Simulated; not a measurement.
# O4Ta4, PBE with spin-orbit coupling: a self-consistent calculation at fixed positions

Program: an electronic-structure code (development build), plane waves with its own PAW datasets. The cell is strained, with displaced atoms. It was generated, and needn't be a real material.

## Input

Lengths are in Å, energies in eV and positions fractional. Keys for the starting density, mixing and convergence are left out.

```yaml
crystal:
  lattice:
    - [-2.213584, 0.029592, 2.221585]
    - [2.228431, -4.338379, 2.177248]
    - [2.11893, 4.288062, 2.186115]
  atoms:
    - { symbol: O, position: [0.991457, 0.004873, 0.008304] }
    - { symbol: O, position: [0.001386, 0.507505, 0.498832] }
    - { symbol: O, position: [0.5045, 0.00435, 0.499751] }
    - { symbol: O, position: [0.499742, 0.489297, 0.990665] }
    - { symbol: Ta, position: [0.004482, 0.236315, 0.741885] }
    - { symbol: Ta, position: [0.011168, 0.7562, 0.264114] }
    - { symbol: Ta, position: [0.505391, 0.246691, 0.258515] }
    - { symbol: Ta, position: [0.495675, 0.749729, 0.739673] }
kpoints:
  mp_grid: { grid: [6, 4, 4], shift: [0.0, 0.5, 0.0] }
magnetization:
  noncollinear: true
  spin_orbit: true
scf:
  occupations: { method: fermi_dirac }
hamiltonian:
  pseudopotentials: { kind: paw_fr }
  xc: pbe
basis:
  ecutwfc: 420
```

## Result

- Free energy: -42085.3172 eV per cell, -5260.6646 eV per atom (its zero depends on the PAW datasets)
- Energy extrapolated to zero smearing: -42085.2317 eV per cell
- Valence electrons: 76
- k-points at the start of the run: 48
- Spin: spinor wavefunctions, with every site's spin moment under 0.01 μB

Electrons near each atom are the smooth valence density's integral over a sphere (radii in Å: O 0.95, Ta 1.40). The spheres may overlap, only waves up to 11 Å⁻¹ are summed, and the values aren't ionic charges.

| Atom | Electrons |
|---|---|
| O 1 | 5.85 |
| O 2 | 5.88 |
| O 3 | 5.93 |
| O 4 | 5.81 |
| Ta 5 | 11.69 |
| Ta 6 | 11.67 |
| Ta 7 | 11.70 |
| Ta 8 | 11.65 |

Long-wave Fourier components of the smooth valence density, as its integral over the cell times exp(-iG·r), in electrons:

| h k l | d, Å | Re | Im |
|---|---|---|---|
| 0 1 0 | 5.051 | 1.47 | -0.37 |
| 0 0 1 | 4.973 | -2.61 | 0.01 |
| 0 1 -1 | 4.312 | -0.03 | -0.75 |
| 1 0 0 | 3.136 | -0.02 | -0.34 |
| 0 1 1 | 3.079 | -0.08 | -1.15 |
| 1 -1 0 | 2.674 | 0.05 | -0.11 |
| 1 0 1 | 2.670 | -0.03 | -0.24 |
| 1 1 0 | 2.655 | 1.25 | 0.79 |
| 1 0 -1 | 2.636 | -0.27 | 0.58 |
| 0 2 -1 | 2.622 | 0.32 | 0.85 |
| 0 1 -2 | 2.589 | -0.58 | 0.68 |
| 1 -1 1 | 2.559 | -5.86 | 1.39 |
| 0 2 0 | 2.526 | -5.60 | -1.04 |
| 1 1 -1 | 2.513 | -5.53 | -0.09 |

This state isn't known to be the ground state.
